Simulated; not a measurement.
# SnTl2As2S6, a composed functional: a self-consistent calculation at fixed positions

Program: an electronic-structure code (development build), plane waves with its own PAW datasets. The cell matches entry 9012866 of the Crystallography Open Database, at 1.005 times its volume per atom.

## Input

Lengths are in Å, energies in eV and positions fractional. Keys for the starting density, mixing and convergence are left out.

```yaml
crystal:
  lattice:
    - [6.690521, 0.0, 0.0]
    - [-3.34526, 5.794161, 0.0]
    - [0.0, 0.0, 7.175283]
  atoms:
    - { symbol: Sn, position: [0.0, 0.0, 0.0] }
    - { symbol: Tl, position: [0.33333, 0.66667, 0.3823] }
    - { symbol: Tl, position: [0.66667, 0.33333, 0.6177] }
    - { symbol: As, position: [0.33333, 0.66667, 0.9266] }
    - { symbol: As, position: [0.66667, 0.33333, 0.0734] }
    - { symbol: S, position: [0.2051, 0.3346, 0.7684] }
    - { symbol: S, position: [0.6654, 0.8705, 0.7684] }
    - { symbol: S, position: [0.1295, 0.7949, 0.7684] }
    - { symbol: S, position: [0.7949, 0.6654, 0.2316] }
    - { symbol: S, position: [0.3346, 0.1295, 0.2316] }
    - { symbol: S, position: [0.8705, 0.2051, 0.2316] }
kpoints:
  mp_grid: { grid: [3, 3, 3], shift: [0.0, 0.0, 0.5] }
magnetization:
  spin_polarized: false
scf:
  occupations: { method: fermi_dirac }
  lower_state_search: "off"
hamiltonian:
  pseudopotentials: { kind: paw }
  xc: { exchange: { rpbe: 0.21, slater: 0.79 }, correlation: pbe }
basis:
  ecutwfc: 420
```

## Result

- Free energy: -42851.9016 eV per cell, -3895.6274 eV per atom (its zero depends on the PAW datasets)
- Energy extrapolated to zero smearing: -42851.8995 eV per cell
- Valence electrons: 106
- k-points at the start of the run: 8
- Spin: not polarised

Electrons near each atom are the smooth valence density's integral over a sphere (radii in Å: Sn 1.40, Tl 1.40, As 1.40, S 1.32). The spheres may overlap, only waves up to 11 Å⁻¹ are summed, and the values aren't ionic charges.

| Atom | Electrons |
|---|---|
| Sn 1 | 12.28 |
| Tl 2 | 11.10 |
| Tl 3 | 11.10 |
| As 4 | 14.19 |
| As 5 | 14.19 |
| S 6 | 5.26 |
| S 7 | 5.26 |
| S 8 | 5.26 |
| S 9 | 5.26 |
| S 10 | 5.26 |
| S 11 | 5.26 |

Long-wave Fourier components of the smooth valence density, as its integral over the cell times exp(-iG·r), in electrons:

| h k l | d, Å | Re | Im |
|---|---|---|---|
| 0 0 1 | 7.175 | 23.7 | 0.00 |
| 1 0 0 | 5.794 | -7.72 | 0.00 |
| 0 1 0 | 5.794 | -7.72 | 0.00 |
| 1 -1 0 | 5.794 | -7.72 | 0.00 |
| 0 1 1 | 4.508 | 2.07 | 0.00 |
| 0 1 -1 | 4.508 | 12.1 | 0.00 |
| 1 0 1 | 4.508 | 12.1 | 0.00 |
| 1 0 -1 | 4.508 | 2.07 | 0.00 |
| 1 -1 1 | 4.508 | 2.07 | 0.00 |
| 1 -1 -1 | 4.508 | 12.1 | 0.00 |
| 0 0 2 | 3.588 | 4.51 | 0.00 |
| 2 -1 0 | 3.345 | 38.7 | 0.00 |
| 1 1 0 | 3.345 | 38.7 | 0.00 |
| 1 -2 0 | 3.345 | 38.7 | 0.00 |

This state isn't known to be the ground state.
